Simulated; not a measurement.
# Au2K2O2, LDA: a self-consistent calculation at fixed positions

Program: an electronic-structure code (development build), plane waves with its own PAW datasets. The cell is a known structure type with other elements put in, then strained and with its atoms displaced. It was generated, and needn't be a real material.

## Input

Lengths are in Å, energies in eV and positions fractional. Keys for the starting density, mixing and convergence are left out.

```yaml
crystal:
  lattice:
    - [2.949667, 3.737485, 0.0631]
    - [2.910852, -3.705891, -0.007978]
    - [-0.054813, -0.057531, -6.070502]
  atoms:
    - { symbol: Au, position: [0.006939, 0.003183, 0.072284] }
    - { symbol: Au, position: [0.964325, 0.022678, 0.492213] }
    - { symbol: K, position: [0.376515, 0.614222, 0.733022] }
    - { symbol: K, position: [0.628243, 0.329518, 0.241301] }
    - { symbol: O, position: [0.804819, 0.149333, 0.760234] }
    - { symbol: O, position: [0.295503, 0.830695, 0.248823] }
kpoints:
  mp_grid: { grid: [4, 4, 3], shift: [0.5, 0.0, 0.5] }
magnetization:
  spin_polarized: false
scf:
  occupations: { method: fermi_dirac }
  lower_state_search: "off"
hamiltonian:
  pseudopotentials: { kind: paw }
  xc: lda
basis:
  ecutwfc: 420
```

## Result

- Free energy: -29830.3724 eV per cell, -4971.7287 eV per atom (its zero depends on the PAW datasets)
- Energy extrapolated to zero smearing: -29830.3712 eV per cell
- Valence electrons: 68
- k-points at the start of the run: 24
- Spin: not polarised

Electrons near each atom are the smooth valence density's integral over a sphere (radii in Å: Au 1.40, K 1.40, O 0.95). The spheres may overlap, only waves up to 11 Å⁻¹ are summed, and the values aren't ionic charges.

| Atom | Electrons |
|---|---|
| Au 1 | 17.92 |
| Au 2 | 17.97 |
| K 3 | 7.81 |
| K 4 | 7.95 |
| O 5 | 5.51 |
| O 6 | 5.45 |

Long-wave Fourier components of the smooth valence density, as the integral over the cell of the density times exp(-iG·r), in electrons:

| h k l | d, Å | Re | Im |
|---|---|---|---|
| 0 0 1 | 6.069 | -1.68 | -8.28 |
| 1 0 0 | 4.627 | 21.0 | 2.76 |
| 0 1 0 | 4.581 | 27.9 | -3.58 |
| 1 0 -1 | 3.727 | 0.40 | 1.07 |
| 1 -1 0 | 3.721 | 17.3 | 7.98 |
| 0 1 -1 | 3.661 | 0.17 | 8.44 |
| 0 1 1 | 3.651 | -1.64 | -6.92 |
| 1 0 1 | 3.634 | -1.90 | -6.21 |
| 1 -1 -1 | 3.199 | 14.2 | -3.22 |
| 1 -1 1 | 3.146 | -15.5 | -7.22 |
| 0 0 2 | 3.034 | -0.03 | -9.26 |
| 1 1 0 | 2.930 | 39.4 | -0.08 |
| 1 1 -1 | 2.658 | 2.26 | 2.57 |
| 1 1 1 | 2.620 | -4.27 | -5.19 |

This state isn't known to be the ground state.
